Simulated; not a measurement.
# Ru2Cu4S8, PBE: a self-consistent calculation at fixed positions

Program: an electronic-structure code (development build), plane waves with its own PAW datasets. The cell is a known structure type with other elements put in, then strained and with its atoms displaced. It was generated, and needn't be a real material.

## Input

Lengths are in Å, energies in eV and positions fractional. Keys for the starting density, mixing and convergence are left out.

```yaml
crystal:
  lattice:
    - [0.020737, 4.914561, 4.892494]
    - [4.839208, 0.052347, 4.860883]
    - [4.837929, 4.881671, 0.053627]
  atoms:
    - { symbol: Ru, position: [0.998484, 0.985504, 0.011717] }
    - { symbol: Ru, position: [0.239824, 0.284345, 0.239489] }
    - { symbol: Cu, position: [0.648464, 0.596069, 0.615674] }
    - { symbol: Cu, position: [0.137066, 0.660496, 0.612718] }
    - { symbol: Cu, position: [0.64099, 0.602057, 0.093153] }
    - { symbol: Cu, position: [0.631457, 0.12491, 0.625694] }
    - { symbol: S, position: [0.396456, 0.379146, 0.421113] }
    - { symbol: S, position: [0.422018, 0.847808, 0.869962] }
    - { symbol: S, position: [0.398939, 0.378378, 0.860473] }
    - { symbol: S, position: [0.829528, 0.378087, 0.899458] }
    - { symbol: S, position: [0.854617, 0.40217, 0.374414] }
    - { symbol: S, position: [0.925622, 0.903355, 0.832508] }
    - { symbol: S, position: [0.420309, 0.799264, 0.396237] }
    - { symbol: S, position: [0.868497, 0.86558, 0.406125] }
kpoints:
  mp_grid: { grid: [3, 3, 3], shift: [0.5, 0.5, 0.0] }
magnetization:
  spin_polarized: false
scf:
  occupations: { method: fermi_dirac }
  lower_state_search: "off"
hamiltonian:
  pseudopotentials: { kind: paw }
  xc: pbe
basis:
  ecutwfc: 420
```

## Result

- Free energy: -45472.6734 eV per cell, -3248.0481 eV per atom (its zero depends on the PAW datasets)
- Energy extrapolated to zero smearing: -45472.5388 eV per cell
- Valence electrons: 156
- k-points at the start of the run: 14
- Spin: not polarised

Electrons near each atom are the smooth valence density's integral over a sphere (radii in Å: Ru 1.40, Cu 1.40, S 1.32). The spheres may overlap, only waves up to 11 Å⁻¹ are summed, and the values aren't ionic charges.

| Atom | Electrons |
|---|---|
| Ru 1 | 15.82 |
| Ru 2 | 15.26 |
| Cu 3 | 19.29 |
| Cu 4 | 19.00 |
| Cu 5 | 19.14 |
| Cu 6 | 18.96 |
| S 7 | 5.46 |
| S 8 | 5.46 |
| S 9 | 5.61 |
| S 10 | 5.68 |
| S 11 | 5.66 |
| S 12 | 5.94 |
| S 13 | 5.47 |
| S 14 | 5.54 |

Long-wave Fourier components of the smooth valence density, as its integral over the cell times exp(-iG·r), in electrons:

| h k l | d, Å | Re | Im |
|---|---|---|---|
| 1 1 1 | 5.649 | -11.6 | -9.10 |
| 1 0 0 | 5.617 | -10.6 | 16.8 |
| 0 1 0 | 5.569 | -17.4 | 12.7 |
| 0 0 1 | 5.566 | -12.2 | 13.8 |
| 1 0 1 | 4.871 | -2.17 | -3.06 |
| 1 1 0 | 4.849 | 11.3 | 2.11 |
| 0 1 1 | 4.828 | -2.70 | 1.81 |
| 2 1 1 | 3.467 | 22.8 | 10.5 |
| 1 1 2 | 3.436 | 23.7 | -10.2 |
| 1 2 1 | 3.429 | 19.7 | -6.19 |
| 1 -1 0 | 3.422 | 21.1 | -7.65 |
| 1 0 -1 | 3.414 | 21.2 | 4.30 |
| 0 1 -1 | 3.407 | 20.1 | -6.43 |
| 2 1 2 | 2.953 | 30.2 | -26.3 |

This state isn't known to be the ground state.
